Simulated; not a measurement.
# PdBr, a composed functional: a self-consistent calculation at fixed positions

Program: an electronic-structure code (development build), plane waves with its own PAW datasets. The cell is a known structure type with other elements put in, at an estimated volume. It was generated, and needn't be a real material.

## Input

Lengths are in Å, energies in eV and positions fractional. Keys for the starting density, mixing and convergence are left out.

```yaml
crystal:
  lattice:
    - [0.0, 2.852383, 2.852383]
    - [2.852383, 0.0, 2.852383]
    - [2.852383, 2.852383, 0.0]
  atoms:
    - { symbol: Pd, position: [0.0, 0.0, 0.0] }
    - { symbol: Br, position: [0.5, 0.5, 0.5] }
kpoints:
  mp_grid: { grid: [6, 6, 6], shift: [0.0, 0.0, 0.0] }
magnetization:
  spin_polarized: false
scf:
  occupations: { method: fermi_dirac }
  lower_state_search: "off"
hamiltonian:
  pseudopotentials: { kind: paw }
  xc: { exchange: r2scan, correlation: pbe }
basis:
  ecutwfc: 500
```

## Result

- Free energy: -9777.6346 eV per cell, -4888.8173 eV per atom (its zero depends on the PAW datasets)
- Energy extrapolated to zero smearing: -9777.5937 eV per cell
- Valence electrons: 25
- k-points at the start of the run: 16
- Spin: not polarised

Electrons near each atom are the smooth valence density's integral over a sphere (radii in Å: Pd 1.40, Br 1.40). The spheres may overlap, only waves up to 11 Å⁻¹ are summed, and the values aren't ionic charges.

| Atom | Electrons |
|---|---|
| Pd 1 | 16.95 |
| Br 2 | 6.08 |

Long-wave Fourier components of the smooth valence density, as its integral over the cell times exp(-iG·r), in electrons:

| h k l | d, Å | Re | Im |
|---|---|---|---|
| 0 0 1 | 3.294 | 9.19 | 0.00 |
| 0 1 0 | 3.294 | 9.19 | 0.00 |
| 1 0 0 | 3.294 | 9.19 | 0.00 |
| 1 1 1 | 3.294 | 9.19 | 0.00 |
| 0 1 1 | 2.852 | 13.8 | 0.00 |
| 1 0 1 | 2.852 | 13.8 | 0.00 |
| 1 1 0 | 2.852 | 13.8 | 0.00 |
| 0 1 -1 | 2.017 | 8.40 | 0.00 |
| 1 0 -1 | 2.017 | 8.40 | 0.00 |
| 1 1 2 | 2.017 | 8.40 | 0.00 |
| 1 2 1 | 2.017 | 8.40 | 0.00 |
| 1 -1 0 | 2.017 | 8.40 | 0.00 |
| 2 1 1 | 2.017 | 8.40 | 0.00 |
| 0 1 2 | 1.720 | 5.62 | 0.00 |

This state isn't known to be the ground state.
